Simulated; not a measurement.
# Sr2Mg2F8, a composed functional: a self-consistent calculation at fixed positions

Program: an electronic-structure code (development build), plane waves with its own PAW datasets. The cell is disordered. It was generated, and needn't be a real material.

## Input

Lengths are in Å, energies in eV and positions fractional. Keys for the starting density, mixing and convergence are left out.

```yaml
crystal:
  lattice:
    - [6.789812, 0.299617, -0.75327]
    - [0.13733, 4.938057, 0.204574]
    - [-1.319899, -0.981723, 5.580004]
  atoms:
    - { symbol: Sr, position: [0.14934, 0.915708, 0.047039] }
    - { symbol: Sr, position: [0.769888, 0.915542, 0.431224] }
    - { symbol: Mg, position: [0.483256, 0.394569, 0.120357] }
    - { symbol: Mg, position: [0.538197, 0.878739, 0.834307] }
    - { symbol: F, position: [0.076572, 0.429075, 0.625675] }
    - { symbol: F, position: [0.138173, 0.44502, 0.219367] }
    - { symbol: F, position: [0.420838, 0.45715, 0.538734] }
    - { symbol: F, position: [0.183743, 0.660467, 0.497192] }
    - { symbol: F, position: [0.714193, 0.487371, 0.676879] }
    - { symbol: F, position: [0.315839, 0.245861, 0.687382] }
    - { symbol: F, position: [0.946408, 0.322105, 0.311304] }
    - { symbol: F, position: [0.809263, 0.555887, 0.000956] }
kpoints:
  mp_grid: { grid: [3, 4, 4], shift: [0.0, 0.0, 0.5] }
magnetization:
  spin_polarized: false
scf:
  occupations: { method: fermi_dirac }
  lower_state_search: "off"
hamiltonian:
  pseudopotentials: { kind: paw }
  xc: { exchange: r2scan, correlation: pbe }
basis:
  ecutwfc: 500
```

## Result

- Free energy: -17425.6995 eV per cell, -1452.1416 eV per atom (its zero depends on the PAW datasets)
- Energy extrapolated to zero smearing: -17425.5417 eV per cell
- Valence electrons: 96
- k-points at the start of the run: 24
- Spin: not polarised

Electrons near each atom are the smooth valence density's integral over a sphere (radii in Å: Sr 1.40, Mg 1.40, F 0.96). The spheres may overlap, only waves up to 11 Å⁻¹ are summed, and the values aren't ionic charges.

| Atom | Electrons |
|---|---|
| Sr 1 | 7.94 |
| Sr 2 | 7.95 |
| Mg 3 | 8.65 |
| Mg 4 | 8.73 |
| F 5 | 6.66 |
| F 6 | 6.73 |
| F 7 | 6.67 |
| F 8 | 6.70 |
| F 9 | 6.68 |
| F 10 | 6.69 |
| F 11 | 6.68 |
| F 12 | 6.69 |

Long-wave Fourier components of the smooth valence density, as its integral over the cell times exp(-iG·r), in electrons:

| h k l | d, Å | Re | Im |
|---|---|---|---|
| 1 0 0 | 6.433 | -0.12 | -6.09 |
| 0 0 1 | 5.435 | -6.51 | 1.61 |
| 1 0 -1 | 5.066 | -4.55 | 17.1 |
| 0 1 0 | 4.898 | -25.4 | -4.16 |
| 1 1 0 | 3.940 | -10.4 | 2.71 |
| 0 1 -1 | 3.877 | 12.7 | 1.21 |
| 1 -1 0 | 3.855 | 2.35 | 3.43 |
| 1 1 -1 | 3.774 | -7.38 | -3.11 |
| 1 0 1 | 3.602 | -6.77 | -7.73 |
| 0 1 1 | 3.439 | 3.59 | 6.65 |
| 1 -1 -1 | 3.313 | -4.07 | -17.3 |
| 2 0 -1 | 3.290 | 6.56 | 2.37 |
| 2 0 0 | 3.217 | 0.15 | -5.85 |
| 1 -1 1 | 2.999 | 6.47 | -13.7 |

This state isn't known to be the ground state.
